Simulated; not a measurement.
# DyAs, PBEsol +U with spin-orbit coupling: a self-consistent calculation at fixed positions

Program: an electronic-structure code (development build), plane waves with its own PAW datasets. The cell is a known structure type with other elements put in, at an estimated volume, with no exact symmetry. It was generated, and needn't be a real material.

## Input

Lengths are in Å, energies in eV and positions fractional. Keys for the starting density, mixing and convergence are left out.

```yaml
crystal:
  lattice:
    - [0.0, 2.94024167, 2.94024167]
    - [2.94024167, 0.0, 2.94024167]
    - [2.94024167, 2.94024167, 0.0]
  atoms:
    - { symbol: Dy, position: [0.021220365, 0.972848966, 0.992371656] }
    - { symbol: As, position: [0.504032056, 0.486430938, 0.493845429] }
kpoints:
  mp_grid: { grid: [5, 5, 5], shift: [0.0, 0.0, 0.0] }
magnetization:
  noncollinear: true
  spin_orbit: true
scf:
  occupations: { method: fermi_dirac, width: 0.0263 }
hamiltonian:
  pseudopotentials: { kind: paw_fr }
  xc: pbesol
  hubbard:
    projectors: all-electron-ortho-atomic
    sites: [{ species: Dy, l: f, u_eff: 4.27 }]
basis:
  ecutwfc: 420
```

## Result

- Free energy: -15320.0799 eV per cell, -7660.0400 eV per atom (its zero depends on the PAW datasets)
- Energy extrapolated to zero smearing: -15320.0753 eV per cell
- Valence electrons: 35
- k-points at the start of the run: 63
- Spin: spinor wavefunctions, with every site's spin moment under 0.01 μB

Electrons near each atom are the smooth valence density's integral over a sphere (radii in Å: Dy 1.40, As 1.40). The spheres may overlap, only waves up to 11 Å⁻¹ are summed, and the values aren't ionic charges.

| Atom | Electrons |
|---|---|
| Dy 1 | 17.89 |
| As 2 | 14.14 |

Eigenvalues of the Hubbard occupation matrices (spin and orbital together):

- Dy 1 4f: 0.00 0.00 0.00 0.00 0.82 0.82 0.99 0.99 0.99 0.99 0.99 0.99 1.00 1.00

Long-wave Fourier components of the smooth valence density, as its integral over the cell times exp(-iG·r), in electrons:

| h k l | d, Å | Re | Im |
|---|---|---|---|
| 0 0 1 | 3.395 | 2.80 | 0.24 |
| 0 1 0 | 3.395 | 2.65 | 1.40 |
| 1 0 0 | 3.395 | 2.69 | -1.55 |
| 1 1 1 | 3.395 | 2.82 | 0.09 |
| 0 1 1 | 2.940 | 22.1 | 3.93 |
| 1 0 1 | 2.940 | 22.4 | -0.93 |
| 1 1 0 | 2.940 | 22.4 | 1.06 |
| 0 1 -1 | 2.079 | 16.4 | 1.46 |
| 1 0 -1 | 2.079 | 16.3 | -2.11 |
| 1 1 2 | 2.079 | 16.3 | 2.22 |
| 1 2 1 | 2.079 | 16.1 | 3.65 |
| 1 -1 0 | 2.079 | 16.0 | -3.54 |
| 2 1 1 | 2.079 | 16.5 | 0.10 |
| 0 1 2 | 1.773 | 0.99 | 0.94 |

A later search on this cell and these settings reached a state 1826 meV per atom lower, so the state above isn't the ground state. An open f shell has many self-consistent states, and a run often ends in a higher one.
